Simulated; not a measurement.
# Pd2H8Cs4, a composed functional: a self-consistent calculation at fixed positions

Program: an electronic-structure code (development build), plane waves with its own PAW datasets. The cell is a known structure type with other elements put in, then strained and with its atoms displaced. It was generated, and needn't be a real material.

## Input

Lengths are in Å, energies in eV and positions fractional. Keys for the starting density, mixing and convergence are left out.

```yaml
crystal:
  lattice:
    - [5.870107, 0.048786, -0.105763]
    - [0.048786, 5.718906, -0.022497]
    - [-0.154188, -0.032797, 8.712736]
  atoms:
    - { symbol: Pd, position: [0.028344, 0.011048, 0.992369] }
    - { symbol: Pd, position: [0.483912, 0.51236, 0.53076] }
    - { symbol: H, position: [0.176843, 0.208578, 0.965352] }
    - { symbol: H, position: [0.307711, 0.708969, 0.481882] }
    - { symbol: H, position: [0.757206, 0.737093, 0.008548] }
    - { symbol: H, position: [0.700924, 0.310597, 0.505126] }
    - { symbol: H, position: [0.963956, 0.003344, 0.193183] }
    - { symbol: H, position: [0.486889, 0.497964, 0.706598] }
    - { symbol: H, position: [0.451742, 0.542962, 0.313472] }
    - { symbol: H, position: [0.011139, 0.989304, 0.794547] }
    - { symbol: Cs, position: [0.014042, 0.467235, 0.247773] }
    - { symbol: Cs, position: [0.024403, 0.499407, 0.769194] }
    - { symbol: Cs, position: [0.468039, 0.01596, 0.239549] }
    - { symbol: Cs, position: [0.505661, 0.001224, 0.734158] }
kpoints:
  mp_grid: { grid: [3, 3, 2], shift: [0.5, 0.5, 0.0] }
magnetization:
  spin_polarized: false
scf:
  occupations: { method: fermi_dirac }
  lower_state_search: "off"
hamiltonian:
  pseudopotentials: { kind: paw }
  xc: { exchange: r2scan, correlation: pbe }
basis:
  ecutwfc: 500
```

## Result

- Free energy: -36842.4121 eV per cell, -2631.6009 eV per atom (its zero depends on the PAW datasets)
- Energy extrapolated to zero smearing: -36842.4121 eV per cell
- Valence electrons: 80
- k-points at the start of the run: 10
- Spin: not polarised

Electrons near each atom are the smooth valence density's integral over a sphere (radii in Å: Pd 1.40, H 0.66, Cs 1.40). The spheres may overlap, only waves up to 11 Å⁻¹ are summed, and the values aren't ionic charges.

| Atom | Electrons |
|---|---|
| Pd 1 | 17.54 |
| Pd 2 | 17.69 |
| H 3 | 0.81 |
| H 4 | 0.73 |
| H 5 | 0.58 |
| H 6 | 0.67 |
| H 7 | 0.66 |
| H 8 | 0.76 |
| H 9 | 0.63 |
| H 10 | 0.67 |
| Cs 11 | 6.72 |
| Cs 12 | 6.73 |
| Cs 13 | 6.72 |
| Cs 14 | 6.73 |

Long-wave Fourier components of the smooth valence density, as its integral over the cell times exp(-iG·r), in electrons:

| h k l | d, Å | Re | Im |
|---|---|---|---|
| 0 0 1 | 8.708 | 1.00 | 4.17 |
| 1 0 0 | 5.867 | -0.32 | -7.06 |
| 0 1 0 | 5.718 | -0.35 | -1.46 |
| 1 0 -1 | 4.948 | 33.5 | 1.29 |
| 0 1 -1 | 4.796 | 32.2 | 0.01 |
| 1 0 1 | 4.787 | 32.4 | -3.31 |
| 0 1 1 | 4.764 | 29.5 | -4.43 |
| 0 0 2 | 4.354 | 8.17 | -4.27 |
| 1 1 0 | 4.129 | 12.4 | -3.86 |
| 1 -1 0 | 4.061 | 13.0 | 2.44 |
| 1 1 -1 | 3.776 | -2.54 | -7.34 |
| 1 -1 -1 | 3.708 | 3.65 | -7.04 |
| 1 1 1 | 3.688 | -5.35 | -0.97 |
| 1 -1 1 | 3.654 | 2.62 | -0.65 |

This state isn't known to be the ground state.
